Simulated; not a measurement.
# W2Hg2Se8, r2SCAN: a self-consistent calculation at fixed positions

Program: an electronic-structure code (development build), plane waves with its own PAW datasets. The cell is a known structure type with other elements put in, at an estimated volume. It was generated, and needn't be a real material.

## Input

Lengths are in Å, energies in eV and positions fractional. Keys for the starting density, mixing and convergence are left out.

```yaml
crystal:
  lattice:
    - [0.0, 7.457223, 0.0]
    - [7.062028, -3.728611, 0.0]
    - [2.516254, 0.0, -5.8703]
  atoms:
    - { symbol: W, position: [0.1868, 0.0, 0.75] }
    - { symbol: W, position: [0.8132, 0.0, 0.25] }
    - { symbol: Hg, position: [0.5, 0.5, 0.0] }
    - { symbol: Hg, position: [0.0, 0.5, 0.5] }
    - { symbol: Se, position: [0.1884, 0.1932, 0.9709] }
    - { symbol: Se, position: [0.9952, 0.8068, 0.5291] }
    - { symbol: Se, position: [0.8116, 0.8068, 0.0291] }
    - { symbol: Se, position: [0.0048, 0.1932, 0.4709] }
    - { symbol: Se, position: [0.4811, 0.2302, 0.5277] }
    - { symbol: Se, position: [0.2509, 0.7698, 0.9723] }
    - { symbol: Se, position: [0.5189, 0.7698, 0.4723] }
    - { symbol: Se, position: [0.7491, 0.2302, 0.0277] }
kpoints:
  mp_grid: { grid: [3, 3, 3], shift: [0.0, 0.0, 0.5] }
magnetization:
  spin_polarized: false
scf:
  occupations: { method: fermi_dirac }
  lower_state_search: "off"
hamiltonian:
  pseudopotentials: { kind: paw }
  xc: r2scan
basis:
  ecutwfc: 500
```

## Result

- Free energy: -92275.3907 eV per cell, -7689.6159 eV per atom (its zero depends on the PAW datasets)
- Energy extrapolated to zero smearing: -92275.3443 eV per cell
- Valence electrons: 196
- k-points at the start of the run: 10
- Spin: not polarised

Electrons near each atom are the smooth valence density's integral over a sphere (radii in Å: W 1.40, Hg 1.40, Se 1.40). The spheres may overlap, only waves up to 11 Å⁻¹ are summed, and the values aren't ionic charges.

| Atom | Electrons |
|---|---|
| W 1 | 13.03 |
| W 2 | 13.03 |
| Hg 3 | 18.54 |
| Hg 4 | 18.54 |
| Se 5 | 15.19 |
| Se 6 | 15.19 |
| Se 7 | 15.19 |
| Se 8 | 15.19 |
| Se 9 | 15.28 |
| Se 10 | 15.28 |
| Se 11 | 15.28 |
| Se 12 | 15.28 |

Long-wave Fourier components of the smooth valence density, as its integral over the cell times exp(-iG·r), in electrons:

| h k l | d, Å | Re | Im |
|---|---|---|---|
| 0 1 0 | 6.491 | 15.9 | 0.00 |
| 1 0 0 | 6.466 | 20.1 | 0.00 |
| 1 -1 0 | 6.466 | 20.1 | 0.00 |
| 1 -1 -1 | 4.845 | -6.33 | 0.00 |
| 1 0 1 | 4.845 | 6.33 | 0.00 |
| 1 0 -1 | 3.975 | -47.1 | 0.00 |
| 1 -1 1 | 3.975 | 47.1 | 0.00 |
| 1 -2 -1 | 3.796 | -45.5 | 0.00 |
| 1 1 1 | 3.796 | 45.5 | 0.00 |
| 1 1 0 | 3.743 | 14.9 | 0.00 |
| 1 -2 0 | 3.743 | 14.9 | 0.00 |
| 2 -1 0 | 3.729 | -27.5 | 0.00 |
| 0 2 0 | 3.245 | -36.4 | 0.00 |
| 2 0 0 | 3.233 | 20.9 | 0.00 |

This state isn't known to be the ground state.
